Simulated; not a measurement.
# Y2C2I2, r2SCAN: a self-consistent calculation at fixed positions

Program: an electronic-structure code (development build), plane waves with its own PAW datasets. The cell is a known structure type with other elements put in, at an estimated volume, with no exact symmetry. It was generated, and needn't be a real material.

## Input

Lengths are in Å, energies in eV and positions fractional. Keys for the starting density, mixing and convergence are left out.

```yaml
crystal:
  lattice:
    - [0.06242948, 3.92906286, -0.0491763]
    - [3.60817481, -1.90660799, 0.01562315]
    - [0.57518466, 0.14100499, -10.46642308]
  atoms:
    - { symbol: "Y", position: [0.200677, 0.304422, 0.863456] }
    - { symbol: "Y", position: [0.884434, 0.74577, 0.141812] }
    - { symbol: C, position: [0.444594, 0.833519, 0.982689] }
    - { symbol: C, position: [0.56383, 0.140139, 0.027425] }
    - { symbol: I, position: [0.230802, 0.348516, 0.336613] }
    - { symbol: I, position: [0.834584, 0.705662, 0.662369] }
kpoints:
  mp_grid: { grid: [5, 5, 2], shift: [0.5, 0.0, 0.0] }
magnetization:
  spin_polarized: false
scf:
  occupations: { method: fermi_dirac }
  lower_state_search: "off"
hamiltonian:
  pseudopotentials: { kind: paw }
  xc: r2scan
basis:
  ecutwfc: 500
```

## Result

- Free energy: -23284.5052 eV per cell, -3880.7509 eV per atom (its zero depends on the PAW datasets)
- Energy extrapolated to zero smearing: -23284.4815 eV per cell
- Valence electrons: 64
- k-points at the start of the run: 26
- Spin: not polarised

Electrons near each atom are the smooth valence density's integral over a sphere (radii in Å: Y 1.40, C 1.06, I 1.40). The spheres may overlap, only waves up to 11 Å⁻¹ are summed, and the values aren't ionic charges.

| Atom | Electrons |
|---|---|
| Y 1 | 8.87 |
| Y 2 | 8.83 |
| C 3 | 4.42 |
| C 4 | 4.39 |
| I 5 | 15.18 |
| I 6 | 15.16 |

Long-wave Fourier components of the smooth valence density, as the integral over the cell of the density times exp(-iG·r), in electrons:

| h k l | d, Å | Re | Im |
|---|---|---|---|
| 0 0 1 | 10.463 | 3.77 | -0.51 |
| 0 0 2 | 5.231 | -9.13 | -0.42 |
| 0 1 0 | 3.632 | -9.32 | 2.35 |
| 1 0 0 | 3.499 | 8.42 | -3.13 |
| 0 1 1 | 3.493 | -2.46 | 0.84 |
| 0 0 3 | 3.487 | 17.3 | 0.26 |
| 1 -1 0 | 3.411 | 20.2 | -1.02 |
| 0 1 -1 | 3.373 | 15.2 | -1.96 |
| 1 0 1 | 3.369 | -14.7 | 1.33 |
| 1 0 -1 | 3.270 | 5.32 | -2.11 |
| 1 -1 -1 | 3.248 | -13.5 | 0.03 |
| 1 -1 1 | 3.239 | -0.41 | 0.60 |
| 0 1 2 | 3.066 | 32.1 | -5.37 |
| 1 0 2 | 2.978 | 17.2 | -4.68 |

This state isn't known to be the ground state.
